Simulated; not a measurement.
# Hg16Se16, r2SCAN: a self-consistent calculation at fixed positions

Program: an electronic-structure code (development build), plane waves with its own PAW datasets. The cell is strained, with displaced atoms. It was generated, and needn't be a real material.

## Input

Lengths are in Å, energies in eV and positions fractional. Keys for the starting density, mixing and convergence are left out.

```yaml
crystal:
  lattice:
    - [-3.013885, 0.106415, 9.105808]
    - [9.121013, -6.030701, 2.990778]
    - [5.830276, 5.657658, 0.005112]
  atoms:
    - { symbol: Hg, position: [0.994527, 0.00523, 0.992515] }
    - { symbol: Hg, position: [0.997513, 0.001763, 0.504396] }
    - { symbol: Hg, position: [0.252257, 0.247125, 0.242645] }
    - { symbol: Hg, position: [0.246518, 0.250474, 0.744268] }
    - { symbol: Hg, position: [0.499362, 0.496516, 0.504865] }
    - { symbol: Hg, position: [0.492665, 0.503679, 0.994846] }
    - { symbol: Hg, position: [0.75185, 0.752256, 0.747625] }
    - { symbol: Hg, position: [0.749946, 0.749644, 0.246585] }
    - { symbol: Hg, position: [0.622421, 0.122591, 0.634574] }
    - { symbol: Hg, position: [0.622044, 0.114809, 0.128967] }
    - { symbol: Hg, position: [0.874318, 0.372706, 0.875009] }
    - { symbol: Hg, position: [0.874224, 0.387123, 0.368949] }
    - { symbol: Hg, position: [0.129099, 0.622048, 0.12824] }
    - { symbol: Hg, position: [0.125094, 0.625144, 0.631688] }
    - { symbol: Hg, position: [0.379994, 0.880428, 0.3777] }
    - { symbol: Hg, position: [0.375158, 0.876254, 0.868198] }
    - { symbol: Se, position: [0.153713, 0.035019, 0.279917] }
    - { symbol: Se, position: [0.151964, 0.031273, 0.771614] }
    - { symbol: Se, position: [0.408419, 0.287954, 0.523852] }
    - { symbol: Se, position: [0.398039, 0.277926, 0.025455] }
    - { symbol: Se, position: [0.663067, 0.529532, 0.782675] }
    - { symbol: Se, position: [0.653144, 0.528914, 0.283737] }
    - { symbol: Se, position: [0.900813, 0.785757, 0.033776] }
    - { symbol: Se, position: [0.903968, 0.783079, 0.535069] }
    - { symbol: Se, position: [0.787341, 0.149653, 0.921758] }
    - { symbol: Se, position: [0.785114, 0.153615, 0.400175] }
    - { symbol: Se, position: [0.028568, 0.407676, 0.160486] }
    - { symbol: Se, position: [0.023894, 0.403287, 0.655944] }
    - { symbol: Se, position: [0.279205, 0.653189, 0.406597] }
    - { symbol: Se, position: [0.282619, 0.654543, 0.91045] }
    - { symbol: Se, position: [0.532544, 0.904729, 0.664362] }
    - { symbol: Se, position: [0.529487, 0.906475, 0.155298] }
kpoints:
  mp_grid: { grid: [2, 2, 3], shift: [0.5, 0.5, 0.0] }
magnetization:
  spin_polarized: false
scf:
  occupations: { method: fermi_dirac }
  lower_state_search: "off"
hamiltonian:
  pseudopotentials: { kind: paw }
  xc: r2scan
basis:
  ecutwfc: 500
```

## Result

- Free energy: -308899.9314 eV per cell, -9653.1229 eV per atom (its zero depends on the PAW datasets)
- Energy extrapolated to zero smearing: -308899.9277 eV per cell
- Valence electrons: 576
- k-points at the start of the run: 6
- Spin: not polarised

Electrons near each atom are the smooth valence density's integral over a sphere (radii in Å: Hg 1.40, Se 1.40). The spheres may overlap, only waves up to 11 Å⁻¹ are summed, and the values aren't ionic charges.

| Atom | Electrons |
|---|---|
| Hg 1 | 18.75 |
| Hg 2 | 18.78 |
| Hg 3 | 18.74 |
| Hg 4 | 18.71 |
| Hg 5 | 18.75 |
| Hg 6 | 18.69 |
| Hg 7 | 18.75 |
| Hg 8 | 18.72 |
| Hg 9 | 18.65 |
| Hg 10 | 18.74 |
| Hg 11 | 18.74 |
| Hg 12 | 18.75 |
| Hg 13 | 18.72 |
| Hg 14 | 18.69 |
| Hg 15 | 18.68 |
| Hg 16 | 18.73 |
| Se 17 | 15.16 |
| Se 18 | 15.22 |
| Se 19 | 15.18 |
| Se 20 | 15.20 |
| Se 21 | 15.16 |
| Se 22 | 15.19 |
| Se 23 | 15.19 |
| Se 24 | 15.19 |
| Se 25 | 15.23 |
| Se 26 | 15.13 |
| Se 27 | 15.20 |
| Se 28 | 15.20 |
| Se 29 | 15.16 |
| Se 30 | 15.23 |
| Se 31 | 15.24 |
| Se 32 | 15.23 |

Long-wave Fourier components of the smooth valence density, as the integral over the cell of the density times exp(-iG·r), in electrons:

| h k l | d, Å | Re | Im |
|---|---|---|---|
| 0 1 0 | 11.082 | 1.59 | -0.24 |
| 1 0 0 | 9.356 | 0.96 | 1.15 |
| 0 0 1 | 7.753 | 1.52 | 1.81 |
| 1 1 0 | 7.289 | -3.92 | 0.24 |
| 0 1 1 | 7.092 | 0.20 | 0.86 |
| 1 -1 0 | 7.017 | 2.75 | 5.38 |
| 1 0 -1 | 6.744 | -0.70 | 0.04 |
| 1 -1 -1 | 6.205 | -1.89 | 4.19 |
| 0 1 -1 | 5.805 | 3.95 | -2.16 |
| 0 2 0 | 5.541 | 9.37 | -0.86 |
| 1 0 1 | 5.413 | 0.62 | 1.50 |
| 1 1 -1 | 5.401 | -1.52 | -1.69 |
| 1 1 1 | 5.224 | 0.48 | 4.11 |
| 0 2 1 | 5.037 | -5.62 | -6.41 |

This state isn't known to be the ground state.
